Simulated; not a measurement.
# AgPd, PBE: a self-consistent calculation at fixed positions

Program: an electronic-structure code (development build), plane waves with its own PAW datasets. The cell is a known structure type with other elements put in, at an estimated volume. It was generated, and needn't be a real material.

## Input

Lengths are in Å, energies in eV and positions fractional. Keys for the starting density, mixing and convergence are left out.

```yaml
crystal:
  lattice:
    - [3.952426, 0.0, 0.0]
    - [-0.037249, 3.952248, 0.0]
    - [-0.037249, -0.037606, 3.95207]
  atoms:
    - { symbol: Ag, position: [0.0, 0.0, 0.0] }
    - { symbol: Pd, position: [0.5, 0.5, 0.5] }
kpoints:
  mp_grid: { grid: [5, 5, 5], shift: [0.0, 0.0, 0.0] }
magnetization:
  spin_polarized: false
scf:
  occupations: { method: fermi_dirac }
  lower_state_search: "off"
hamiltonian:
  pseudopotentials: { kind: paw }
  xc: pbe
basis:
  ecutwfc: 420
```

## Result

- Free energy: -14561.1173 eV per cell, -7280.5587 eV per atom (its zero depends on the PAW datasets)
- Energy extrapolated to zero smearing: -14561.0861 eV per cell
- Valence electrons: 37
- k-points at the start of the run: 19
- Spin: not polarised

Electrons near each atom are the smooth valence density's integral over a sphere (radii in Å: Ag 1.40, Pd 1.40). The spheres may overlap, only waves up to 11 Å⁻¹ are summed, and the values aren't ionic charges.

| Atom | Electrons |
|---|---|
| Ag 1 | 17.72 |
| Pd 2 | 16.82 |

Long-wave Fourier components of the smooth valence density, as its integral over the cell times exp(-iG·r), in electrons:

| h k l | d, Å | Re | Im |
|---|---|---|---|
| 0 0 1 | 3.952 | 0.95 | 0.00 |
| 1 0 0 | 3.952 | 0.95 | 0.00 |
| 0 1 0 | 3.952 | 0.95 | 0.00 |
| 0 1 -1 | 2.808 | 23.1 | 0.00 |
| 1 0 -1 | 2.808 | 23.1 | 0.00 |
| 1 -1 0 | 2.808 | 23.1 | 0.00 |
| 1 0 1 | 2.781 | 22.9 | 0.00 |
| 0 1 1 | 2.781 | 22.9 | 0.00 |
| 1 1 0 | 2.781 | 22.9 | 0.00 |
| 1 1 -1 | 2.289 | 0.97 | 0.00 |
| 1 -1 1 | 2.289 | 0.97 | 0.00 |
| 1 -1 -1 | 2.289 | 0.97 | 0.00 |
| 1 1 1 | 2.260 | 0.97 | 0.00 |
| 0 0 2 | 1.976 | 15.7 | 0.00 |

This state isn't known to be the ground state.
